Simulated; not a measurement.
# Lu2Cl2I2, r2SCAN: a self-consistent calculation at fixed positions

Program: an electronic-structure code (development build), plane waves with its own PAW datasets. The cell is a known structure type with other elements put in, then strained and with its atoms displaced. It was generated, and needn't be a real material.

## Input

Lengths are in Å, energies in eV and positions fractional. Keys for the starting density, mixing and convergence are left out.

```yaml
crystal:
  lattice:
    - [4.5788, 0.005329, -0.008155]
    - [0.005329, 4.557122, -0.019846]
    - [-0.015766, -0.038365, 8.838899]
  atoms:
    - { symbol: Lu, position: [0.047721, 0.488498, 0.223502] }
    - { symbol: Lu, position: [0.490154, 0.022621, 0.785345] }
    - { symbol: Cl, position: [0.986053, 0.026103, 0.978064] }
    - { symbol: Cl, position: [0.509112, 0.418359, 0.975995] }
    - { symbol: I, position: [0.01413, 0.492, 0.699321] }
    - { symbol: I, position: [0.504989, 0.965339, 0.303789] }
kpoints:
  mp_grid: { grid: [4, 4, 2], shift: [0.0, 0.5, 0.5] }
magnetization:
  spin_polarized: false
scf:
  occupations: { method: fermi_dirac }
  lower_state_search: "off"
hamiltonian:
  pseudopotentials: { kind: paw }
  xc: r2scan
basis:
  ecutwfc: 500
```

## Result

- Free energy: -46716.8738 eV per cell, -7786.1456 eV per atom (its zero depends on the PAW datasets)
- Energy extrapolated to zero smearing: -46716.7919 eV per cell
- Valence electrons: 98
- k-points at the start of the run: 16
- Spin: not polarised

Electrons near each atom are the smooth valence density's integral over a sphere (radii in Å: Lu 1.40, Cl 1.28, I 1.40). The spheres may overlap, only waves up to 11 Å⁻¹ are summed, and the values aren't ionic charges.

| Atom | Electrons |
|---|---|
| Lu 1 | 22.59 |
| Lu 2 | 22.71 |
| Cl 3 | 6.28 |
| Cl 4 | 6.34 |
| I 5 | 15.13 |
| I 6 | 15.10 |

Long-wave Fourier components of the smooth valence density, as its integral over the cell times exp(-iG·r), in electrons:

| h k l | d, Å | Re | Im |
|---|---|---|---|
| 0 0 1 | 8.839 | 11.7 | 1.70 |
| 1 0 0 | 4.579 | -0.97 | -7.37 |
| 0 1 0 | 4.557 | 0.10 | -5.65 |
| 0 0 2 | 4.419 | -48.4 | 5.50 |
| 1 0 -1 | 4.072 | 2.22 | 13.7 |
| 0 1 -1 | 4.065 | -3.47 | -19.6 |
| 1 0 1 | 4.060 | -4.22 | -14.4 |
| 0 1 1 | 4.036 | 6.49 | 10.3 |
| 1 1 0 | 3.234 | -49.0 | 5.33 |
| 1 -1 0 | 3.226 | -47.9 | 5.79 |
| 0 1 -2 | 3.186 | 2.12 | -26.4 |
| 1 0 -2 | 3.186 | 1.95 | 33.2 |
| 1 0 2 | 3.174 | -2.35 | -19.2 |
| 0 1 2 | 3.159 | 1.44 | 25.8 |

This state isn't known to be the ground state.
